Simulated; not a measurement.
# In4Se8Tl4Y2Ga2, PBE: a self-consistent calculation at fixed positions

Program: an electronic-structure code (development build), plane waves with its own PAW datasets. The cell is a stack of two films. It was generated, and needn't be a real material.

## Input

Lengths are in Å, energies in eV and positions fractional. Keys for the starting density, mixing and convergence are left out.

```yaml
crystal:
  lattice:
    - [6.312996, 0.014641, -0.045604]
    - [1.680191, 5.802689, -0.046716]
    - [-0.107876, -0.085665, 14.901588]
  atoms:
    - { symbol: In, position: [0.705883, 0.285494, 0.294873] }
    - { symbol: In, position: [0.147999, 0.688275, 0.693804] }
    - { symbol: In, position: [0.493652, 0.069159, 0.106695] }
    - { symbol: In, position: [0.922555, 0.475776, 0.484856] }
    - { symbol: Se, position: [0.871017, 0.055705, 0.129217] }
    - { symbol: Se, position: [0.297198, 0.503848, 0.52434] }
    - { symbol: Se, position: [0.744412, 0.680382, 0.314891] }
    - { symbol: Se, position: [0.151631, 0.082488, 0.714597] }
    - { symbol: Se, position: [0.347383, 0.230651, 0.259874] }
    - { symbol: Se, position: [0.740609, 0.66044, 0.65728] }
    - { symbol: Se, position: [0.473413, 0.669797, 0.071686] }
    - { symbol: Se, position: [0.89615, 0.110632, 0.461682] }
    - { symbol: Tl, position: [0.0006, 0.594684, 0.098381] }
    - { symbol: Tl, position: [0.418478, 0.943856, 0.504552] }
    - { symbol: Tl, position: [0.229529, 0.787257, 0.29416] }
    - { symbol: Tl, position: [0.645036, 0.192782, 0.698952] }
    - { symbol: "Y", position: [0.547703, 0.763203, 0.910047] }
    - { symbol: "Y", position: [0.167052, 0.386084, 0.853323] }
    - { symbol: Ga, position: [0.656737, 0.290322, 0.870048] }
    - { symbol: Ga, position: [0.986944, 0.89568, 0.910723] }
kpoints:
  mp_grid: { grid: [3, 3, 2], shift: [0.0, 0.0, 0.0] }
magnetization:
  spin_polarized: false
scf:
  occupations: { method: cold, width: 0.0693 }
  lower_state_search: "off"
hamiltonian:
  pseudopotentials: { kind: paw }
  xc: pbe
basis:
  ecutwfc: 420
```

## Result

- Free energy: -127188.6835 eV per cell, -6359.4342 eV per atom (its zero depends on the PAW datasets)
- Energy extrapolated to zero smearing: -127188.6817 eV per cell
- Valence electrons: 280
- k-points at the start of the run: 10
- Spin: not polarised

Electrons near each atom are the smooth valence density's integral over a sphere (radii in Å: In 1.40, Se 1.40, Tl 1.40, Y 1.40, Ga 1.40). The spheres may overlap, only waves up to 11 Å⁻¹ are summed, and the values aren't ionic charges.

| Atom | Electrons |
|---|---|
| In 1 | 11.50 |
| In 2 | 11.58 |
| In 3 | 11.63 |
| In 4 | 11.59 |
| Se 5 | 15.12 |
| Se 6 | 15.02 |
| Se 7 | 14.98 |
| Se 8 | 15.11 |
| Se 9 | 15.13 |
| Se 10 | 14.94 |
| Se 11 | 15.13 |
| Se 12 | 15.12 |
| Tl 13 | 11.24 |
| Tl 14 | 11.21 |
| Tl 15 | 11.20 |
| Tl 16 | 11.26 |
| Y 17 | 8.88 |
| Y 18 | 8.81 |
| Ga 19 | 12.01 |
| Ga 20 | 11.77 |

Long-wave Fourier components of the smooth valence density, as its integral over the cell times exp(-iG·r), in electrons:

| h k l | d, Å | Re | Im |
|---|---|---|---|
| 0 0 1 | 14.900 | -10.6 | -7.51 |
| 0 0 2 | 7.450 | -10.8 | -13.9 |
| 1 0 0 | 6.060 | 1.26 | 12.8 |
| 0 1 0 | 5.798 | 4.07 | 4.61 |
| 1 0 -1 | 5.634 | -21.0 | -7.83 |
| 1 0 1 | 5.592 | -3.25 | 17.9 |
| 0 1 -1 | 5.425 | 15.2 | 12.0 |
| 0 1 1 | 5.383 | 12.7 | 4.02 |
| 0 0 3 | 4.966 | -5.52 | -4.74 |
| 1 1 0 | 4.937 | 11.4 | 5.44 |
| 1 0 -2 | 4.726 | 10.1 | -3.99 |
| 1 1 -1 | 4.713 | 6.72 | 4.87 |
| 1 0 2 | 4.677 | -6.58 | 7.52 |
| 1 1 1 | 4.661 | 10.8 | 17.8 |

This state isn't known to be the ground state.
